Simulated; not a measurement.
# In2Ag, a composed functional: a self-consistent calculation at fixed positions

Program: an electronic-structure code (development build), plane waves with its own PAW datasets. The cell is a known structure type with other elements put in, then strained and with its atoms displaced. It was generated, and needn't be a real material.

## Input

Lengths are in Å, energies in eV and positions fractional. Keys for the starting density, mixing and convergence are left out.

```yaml
crystal:
  lattice:
    - [3.199597, 0.060765, -0.03703]
    - [0.060765, 3.159421, 0.05145]
    - [-0.076401, 0.106153, 6.632534]
  atoms:
    - { symbol: In, position: [0.567144, 0.48132, 0.294559] }
    - { symbol: In, position: [0.499129, 0.451431, 0.699859] }
    - { symbol: Ag, position: [0.022549, 0.889926, 0.01376] }
kpoints:
  mp_grid: { grid: [4, 4, 2], shift: [0, 0, 0] }
magnetization:
  spin_polarized: false
scf:
  occupations: { method: gaussian, width: 0.026 }
hamiltonian:
  pseudopotentials: { kind: paw }
  xc: { exchange: pbe, correlation: pbe, exx: { coeff: 0.402 } }
basis:
  ecutwfc: 420
```

## Result

The hybrid ran on the mesh above. Its free energy and density were then corrected to a 6×6×3 mesh, by adding the change that a PBE run showed between the two meshes.

- Free energy: -18800.8125 eV per cell, -6266.9375 eV per atom (its zero depends on the PAW datasets)
- Valence electrons: 45
- k-points at the start of the run: 20
- Spin: not polarised

Electrons near each atom are the smooth valence density's integral over a sphere (radii in Å: In 1.40, Ag 1.40). The spheres may overlap, only waves up to 11 Å⁻¹ are summed, and the values aren't ionic charges.

| Atom | Electrons |
|---|---|
| In 1 | 11.51 |
| In 2 | 11.45 |
| Ag 3 | 18.13 |

Long-wave Fourier components of the smooth valence density, as its integral over the cell times exp(-iG·r), in electrons:

| h k l | d, Å | Re | Im |
|---|---|---|---|
| 0 0 1 | 6.628 | 10.6 | -1.62 |
| 0 0 2 | 3.314 | -0.17 | -2.82 |
| 1 0 0 | 3.197 | -2.13 | 1.35 |
| 0 1 0 | 3.156 | -5.24 | 5.10 |
| 1 0 -1 | 2.907 | 13.6 | -0.95 |
| 0 1 1 | 2.887 | 15.5 | 8.28 |
| 1 0 1 | 2.853 | 18.8 | -4.10 |
| 0 1 -1 | 2.814 | 11.4 | 9.03 |
| 1 0 -2 | 2.329 | 20.5 | -2.25 |
| 0 1 2 | 2.324 | 17.4 | 7.13 |
| 1 1 0 | 2.291 | 19.3 | 5.21 |
| 1 0 2 | 2.274 | 17.0 | -4.38 |
| 0 1 -2 | 2.249 | 15.8 | 9.06 |
| 0 0 3 | 2.209 | 17.5 | -2.00 |

This state isn't known to be the ground state.
